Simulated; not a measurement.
# Ni7Sr3B2, PBE: a self-consistent calculation at fixed positions

Program: an electronic-structure code (development build), plane waves with its own PAW datasets. The cell is a known structure type with other elements put in, then strained and with its atoms displaced. It was generated, and needn't be a real material.

## Input

Lengths are in Å, energies in eV and positions fractional. Keys for the starting density, mixing and convergence are left out.

```yaml
crystal:
  lattice:
    - [5.268537, 0.02106, -0.052165]
    - [-2.61603, 4.551571, 0.074849]
    - [-2.700457, 1.588181, 7.40304]
  atoms:
    - { symbol: Ni, position: [0.002487, 0.988423, 0.010339] }
    - { symbol: Sr, position: [0.560222, 0.535473, 0.501052] }
    - { symbol: Ni, position: [0.954339, 0.059913, 0.307677] }
    - { symbol: Ni, position: [0.940097, 0.559772, 0.305063] }
    - { symbol: Ni, position: [0.457754, 0.107423, 0.308676] }
    - { symbol: Ni, position: [0.074008, 0.961598, 0.691818] }
    - { symbol: Ni, position: [0.564333, 0.90484, 0.686757] }
    - { symbol: Ni, position: [0.075345, 0.454537, 0.669551] }
    - { symbol: B, position: [0.101896, 0.807856, 0.475733] }
    - { symbol: B, position: [0.851376, 0.172188, 0.47058] }
    - { symbol: Sr, position: [0.346984, 0.66086, 0.051494] }
    - { symbol: Sr, position: [0.663764, 0.339267, 0.93199] }
kpoints:
  mp_grid: { grid: [4, 4, 3], shift: [0.5, 0.5, 0.5] }
magnetization:
  spin_polarized: false
scf:
  occupations: { method: fermi_dirac }
  lower_state_search: "off"
hamiltonian:
  pseudopotentials: { kind: paw }
  xc: pbe
basis:
  ecutwfc: 420
```

## Result

- Free energy: -51823.1617 eV per cell, -4318.5968 eV per atom (its zero depends on the PAW datasets)
- Energy extrapolated to zero smearing: -51823.0815 eV per cell
- Valence electrons: 162
- k-points at the start of the run: 24
- Spin: not polarised

Electrons near each atom are the smooth valence density's integral over a sphere (radii in Å: Ni 1.38, Sr 1.40, B 1.15). The spheres may overlap, only waves up to 11 Å⁻¹ are summed, and the values aren't ionic charges.

| Atom | Electrons |
|---|---|
| Ni 1 | 17.43 |
| Sr 2 | 8.33 |
| Ni 3 | 18.22 |
| Ni 4 | 18.10 |
| Ni 5 | 17.82 |
| Ni 6 | 17.78 |
| Ni 7 | 17.59 |
| Ni 8 | 17.88 |
| B 9 | 3.31 |
| B 10 | 3.20 |
| Sr 11 | 8.25 |
| Sr 12 | 8.26 |

Long-wave Fourier components of the smooth valence density, as its integral over the cell times exp(-iG·r), in electrons:

| h k l | d, Å | Re | Im |
|---|---|---|---|
| 0 0 1 | 7.358 | -19.9 | -2.43 |
| 1 0 0 | 4.477 | 33.3 | 1.03 |
| 1 -1 -1 | 4.477 | 33.3 | -1.83 |
| 0 1 0 | 4.448 | 29.2 | 1.13 |
| 0 1 1 | 4.248 | -6.69 | 0.78 |
| 1 0 -1 | 4.239 | -7.59 | 1.81 |
| 1 -1 0 | 4.162 | -1.01 | -2.20 |
| 0 0 2 | 3.679 | -30.6 | -3.68 |
| 1 -1 -2 | 3.557 | -1.54 | 2.07 |
| 1 0 1 | 3.512 | 10.3 | -4.26 |
| 0 1 -1 | 3.479 | 18.2 | 0.79 |
| 0 1 2 | 3.207 | 3.88 | 3.29 |
| 1 0 -2 | 3.188 | 5.34 | 4.30 |
| 1 -1 1 | 3.124 | -6.25 | -1.69 |

This state isn't known to be the ground state.
